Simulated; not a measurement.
# Sc2Ge2Au2, PBE: a self-consistent calculation at fixed positions

Program: an electronic-structure code (development build), plane waves with its own PAW datasets. The cell matches entry 1510169 of the Crystallography Open Database, at 1.039 times its volume per atom.

## Input

Lengths are in Å, energies in eV and positions fractional. Keys for the starting density, mixing and convergence are left out.

```yaml
crystal:
  lattice:
    - [2.181575, 3.778598, 0.0]
    - [-2.181575, 3.778598, 0.0]
    - [0.0, 0.0, 6.933117]
  atoms:
    - { symbol: Sc, position: [0.0, 0.0, 0.0012] }
    - { symbol: Sc, position: [0.0, 0.0, 0.5012] }
    - { symbol: Ge, position: [0.3333, 0.3334, 0.298] }
    - { symbol: Ge, position: [0.6666, 0.6667, 0.798] }
    - { symbol: Au, position: [0.3333, 0.3334, 0.7] }
    - { symbol: Au, position: [0.6666, 0.6667, 0.2] }
kpoints:
  mp_grid: { grid: [5, 5, 3], shift: [0.0, 0.0, 0.5] }
magnetization:
  spin_polarized: false
scf:
  occupations: { method: fermi_dirac }
  lower_state_search: "off"
hamiltonian:
  pseudopotentials: { kind: paw }
  xc: pbe
basis:
  ecutwfc: 420
```

## Result

- Free energy: -39164.6744 eV per cell, -6527.4457 eV per atom (its zero depends on the PAW datasets)
- Energy extrapolated to zero smearing: -39164.6535 eV per cell
- Valence electrons: 88
- k-points at the start of the run: 24
- Spin: not polarised

Electrons near each atom are the smooth valence density's integral over a sphere (radii in Å: Sc 1.40, Ge 1.40, Au 1.40). The spheres may overlap, only waves up to 11 Å⁻¹ are summed, and the values aren't ionic charges.

| Atom | Electrons |
|---|---|
| Sc 1 | 9.47 |
| Sc 2 | 9.47 |
| Ge 3 | 13.14 |
| Ge 4 | 13.14 |
| Au 5 | 18.00 |
| Au 6 | 18.00 |

Long-wave Fourier components of the smooth valence density, as its integral over the cell times exp(-iG·r), in electrons:

| h k l | d, Å | Re | Im |
|---|---|---|---|
| 0 1 0 | 3.779 | -9.81 | 0.01 |
| 1 0 0 | 3.779 | -9.81 | -0.01 |
| 1 1 0 | 3.779 | -9.80 | 0.00 |
| 0 0 2 | 3.467 | -24.3 | -3.76 |
| 0 1 1 | 3.318 | 4.04 | 12.1 |
| 0 1 -1 | 3.318 | -4.03 | 12.1 |
| 1 0 1 | 3.318 | 4.03 | 12.1 |
| 1 0 -1 | 3.318 | -4.04 | 12.1 |
| 1 1 1 | 3.318 | -4.03 | -12.1 |
| 1 1 -1 | 3.318 | 4.03 | -12.1 |
| 0 1 2 | 2.554 | 26.0 | 0.66 |
| 0 1 -2 | 2.554 | 26.0 | -0.67 |
| 1 0 2 | 2.554 | 26.0 | 0.67 |
| 1 0 -2 | 2.554 | 26.0 | -0.66 |

This state isn't known to be the ground state.
